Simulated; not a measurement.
# Co2Sb2S2, a composed functional: a self-consistent calculation at fixed positions

Program: an electronic-structure code (development build), plane waves with its own PAW datasets. The cell is strained, with displaced atoms. It was generated, and needn't be a real material.

## Input

Lengths are in Å, energies in eV and positions fractional. Keys for the starting density, mixing and convergence are left out.

```yaml
crystal:
  lattice:
    - [4.873664, -0.006244, 0.016523]
    - [-0.007499, 5.867888, -0.010644]
    - [0.012233, -0.006563, 3.622307]
  atoms:
    - { symbol: Co, position: [0.258141, 0.001689, 0.993286], spin: 3.0 }
    - { symbol: Co, position: [0.71715, 0.518869, 0.525421], spin: -3.0 }
    - { symbol: Sb, position: [0.995958, 0.351788, 0.095283] }
    - { symbol: Sb, position: [0.934805, 0.870065, 0.549974] }
    - { symbol: S, position: [0.4912, 0.670517, 0.001273] }
    - { symbol: S, position: [0.592865, 0.133513, 0.457086] }
kpoints:
  mp_grid: { grid: [4, 3, 5], shift: [0, 0, 0] }
magnetization:
  spin_polarized: true
scf:
  occupations: { method: fermi_dirac, width: 0.0383 }
hamiltonian:
  pseudopotentials: { kind: paw }
  xc: { exchange: pbesol, correlation: pbesol, exx: { coeff: 0.103 } }
basis:
  ecutwfc: 420
```

## Result

- Free energy: -24803.8629 eV per cell, -4133.9772 eV per atom (its zero depends on the PAW datasets)
- Energy extrapolated to zero smearing: -24803.8628 eV per cell
- Valence electrons: 76
- k-points at the start of the run: 31
- Spin: collinear, with every site's spin moment under 0.01 μB

Electrons near each atom are the smooth valence density's integral over a sphere (radii in Å: Co 1.39, Sb 1.40, S 1.32). The spheres may overlap, only waves up to 11 Å⁻¹ are summed, and the values aren't ionic charges.

| Atom | Electrons |
|---|---|
| Co 1 | 17.01 |
| Co 2 | 17.42 |
| Sb 3 | 13.23 |
| Sb 4 | 13.40 |
| S 5 | 5.44 |
| S 6 | 5.50 |

Long-wave Fourier components of the smooth valence density, as its integral over the cell times exp(-iG·r), in electrons:

| h k l | d, Å | Re | Im |
|---|---|---|---|
| 0 1 0 | 5.868 | 2.08 | 1.43 |
| 1 0 0 | 4.874 | 11.0 | 6.85 |
| 1 -1 0 | 3.754 | 5.17 | -20.8 |
| 1 1 0 | 3.744 | -0.77 | -26.0 |
| 0 0 1 | 3.622 | -0.97 | -0.71 |
| 0 1 -1 | 3.087 | 18.9 | -12.6 |
| 0 1 1 | 3.077 | 5.22 | -6.63 |
| 0 2 0 | 2.934 | 20.1 | 9.15 |
| 1 0 1 | 2.917 | -0.98 | -31.3 |
| 1 0 -1 | 2.898 | 2.94 | -26.7 |
| 1 -1 1 | 2.616 | -5.61 | 15.6 |
| 1 1 1 | 2.607 | -9.54 | -12.3 |
| 1 1 -1 | 2.600 | -3.46 | -19.4 |
| 1 -1 -1 | 2.597 | -18.6 | 3.49 |

This state isn't known to be the ground state.
